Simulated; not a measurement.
# O4Tl2Au2, a composed functional: a self-consistent calculation at fixed positions

Program: an electronic-structure code (development build), plane waves with its own PAW datasets. The cell is a known structure type with other elements put in, then strained and with its atoms displaced. It was generated, and needn't be a real material.

## Input

Lengths are in Å, energies in eV and positions fractional. Keys for the starting density, mixing and convergence are left out.

```yaml
crystal:
  lattice:
    - [3.139759, 0.008042, 0.000455]
    - [-1.562915, 2.744069, 0.003251]
    - [0.001866, 0.016477, 12.908618]
  atoms:
    - { symbol: O, position: [0.355004, 0.666007, 0.080238] }
    - { symbol: O, position: [0.642725, 0.323822, 0.582322] }
    - { symbol: O, position: [0.331593, 0.675182, 0.415794] }
    - { symbol: O, position: [0.650309, 0.339523, 0.922199] }
    - { symbol: Tl, position: [0.007531, 0.015989, 0.993299] }
    - { symbol: Tl, position: [0.982322, 0.010274, 0.496781] }
    - { symbol: Au, position: [0.310398, 0.67014, 0.251292] }
    - { symbol: Au, position: [0.65006, 0.301864, 0.754162] }
kpoints:
  mp_grid: { grid: [7, 7, 2], shift: [0.0, 0.5, 0.5] }
magnetization:
  spin_polarized: false
scf:
  occupations: { method: fermi_dirac }
  lower_state_search: "off"
hamiltonian:
  pseudopotentials: { kind: paw }
  xc: { exchange: { rpbe: 0.35, pbe: 0.65 }, correlation: lda }
basis:
  ecutwfc: 420
```

## Result

- Free energy: -51877.0132 eV per cell, -6484.6266 eV per atom (its zero depends on the PAW datasets)
- Energy extrapolated to zero smearing: -51876.9977 eV per cell
- Valence electrons: 88
- k-points at the start of the run: 49
- Spin: not polarised

Electrons near each atom are the smooth valence density's integral over a sphere (radii in Å: O 0.95, Tl 1.40, Au 1.40). The spheres may overlap, only waves up to 11 Å⁻¹ are summed, and the values aren't ionic charges.

| Atom | Electrons |
|---|---|
| O 1 | 5.75 |
| O 2 | 5.75 |
| O 3 | 5.80 |
| O 4 | 5.86 |
| Tl 5 | 11.96 |
| Tl 6 | 11.83 |
| Au 7 | 17.74 |
| Au 8 | 17.73 |

Long-wave Fourier components of the smooth valence density, as its integral over the cell times exp(-iG·r), in electrons:

| h k l | d, Å | Re | Im |
|---|---|---|---|
| 0 0 1 | 12.909 | 0.48 | 0.12 |
| 0 0 2 | 6.454 | -0.04 | 2.45 |
| 0 0 3 | 4.303 | -0.02 | 0.59 |
| 0 0 4 | 3.227 | 31.3 | 0.07 |
| 0 1 0 | 2.748 | -4.24 | -1.73 |
| 1 0 0 | 2.732 | -7.50 | -1.16 |
| 1 -1 0 | 2.720 | -7.77 | 0.60 |
| 0 1 1 | 2.689 | 25.7 | 1.32 |
| 0 1 -1 | 2.686 | -26.9 | -2.31 |
| 1 0 1 | 2.674 | -25.2 | -2.54 |
| 1 0 -1 | 2.672 | 24.2 | 2.05 |
| 1 -1 -1 | 2.662 | -23.0 | -1.83 |
| 1 -1 1 | 2.661 | 24.5 | 0.28 |
| 0 0 5 | 2.582 | 1.43 | 1.00 |

This state isn't known to be the ground state.
